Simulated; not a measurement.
# AgGa2Se4, a composed functional: a self-consistent calculation at fixed positions

Program: an electronic-structure code (development build), plane waves with its own PAW datasets. The cell is a known structure type with other elements put in, at an estimated volume. It was generated, and needn't be a real material.

## Input

Lengths are in Å, energies in eV and positions fractional. Keys for the starting density, mixing and convergence are left out.

```yaml
crystal:
  lattice:
    - [3.921931, 0.0, 0.0]
    - [-1.960966, 3.396496, 0.0]
    - [0.0, 0.0, 12.940013]
  atoms:
    - { symbol: Ag, position: [0.0, 0.0, 0.5] }
    - { symbol: Ga, position: [0.3333, 0.6667, 0.2092] }
    - { symbol: Ga, position: [0.6667, 0.3333, 0.7908] }
    - { symbol: Se, position: [0.3333, 0.6667, 0.8694] }
    - { symbol: Se, position: [0.6667, 0.3333, 0.1306] }
    - { symbol: Se, position: [0.3333, 0.6667, 0.3927] }
    - { symbol: Se, position: [0.6667, 0.3333, 0.6073] }
kpoints:
  mp_grid: { grid: [5, 5, 2], shift: [0.0, 0.0, 0.0] }
magnetization:
  spin_polarized: false
scf:
  occupations: { method: fermi_dirac }
  lower_state_search: "off"
hamiltonian:
  pseudopotentials: { kind: paw }
  xc: { exchange: r2scan, correlation: pbesol }
total_charge: 1
basis:
  ecutwfc: 500
```

## Result

- Free energy: -37150.3910 eV per cell, -5307.1987 eV per atom (its zero depends on the PAW datasets)
- Energy extrapolated to zero smearing: -37150.3324 eV per cell
- Valence electrons: 108
- k-points at the start of the run: 18
- Spin: not polarised

Electrons near each atom are the smooth valence density's integral over a sphere (radii in Å: Ag 1.40, Ga 1.40, Se 1.40). The spheres may overlap, only waves up to 11 Å⁻¹ are summed, and the values aren't ionic charges.

| Atom | Electrons |
|---|---|
| Ag 1 | 18.07 |
| Ga 2 | 11.97 |
| Ga 3 | 11.97 |
| Se 4 | 14.99 |
| Se 5 | 14.99 |
| Se 6 | 14.94 |
| Se 7 | 14.94 |

Long-wave Fourier components of the smooth valence density, as its integral over the cell times exp(-iG·r), in electrons:

| h k l | d, Å | Re | Im |
|---|---|---|---|
| 0 0 1 | 12.940 | -15.2 | 0.00 |
| 0 0 2 | 6.470 | 1.18 | 0.00 |
| 0 0 3 | 4.313 | -38.7 | 0.00 |
| 0 1 0 | 3.397 | -19.4 | 0.00 |
| 1 0 0 | 3.397 | -19.4 | 0.00 |
| 1 -1 0 | 3.397 | -19.4 | 0.00 |
| 0 1 1 | 3.285 | -1.08 | 0.00 |
| 0 1 -1 | 3.285 | -28.3 | 0.00 |
| 1 0 1 | 3.285 | -28.3 | 0.00 |
| 1 0 -1 | 3.285 | -1.08 | 0.00 |
| 1 -1 1 | 3.285 | -1.09 | 0.00 |
| 1 -1 -1 | 3.285 | -28.3 | 0.00 |
| 0 0 4 | 3.235 | -20.0 | 0.00 |
| 0 1 2 | 3.007 | -10.6 | 0.00 |

This state isn't known to be the ground state.
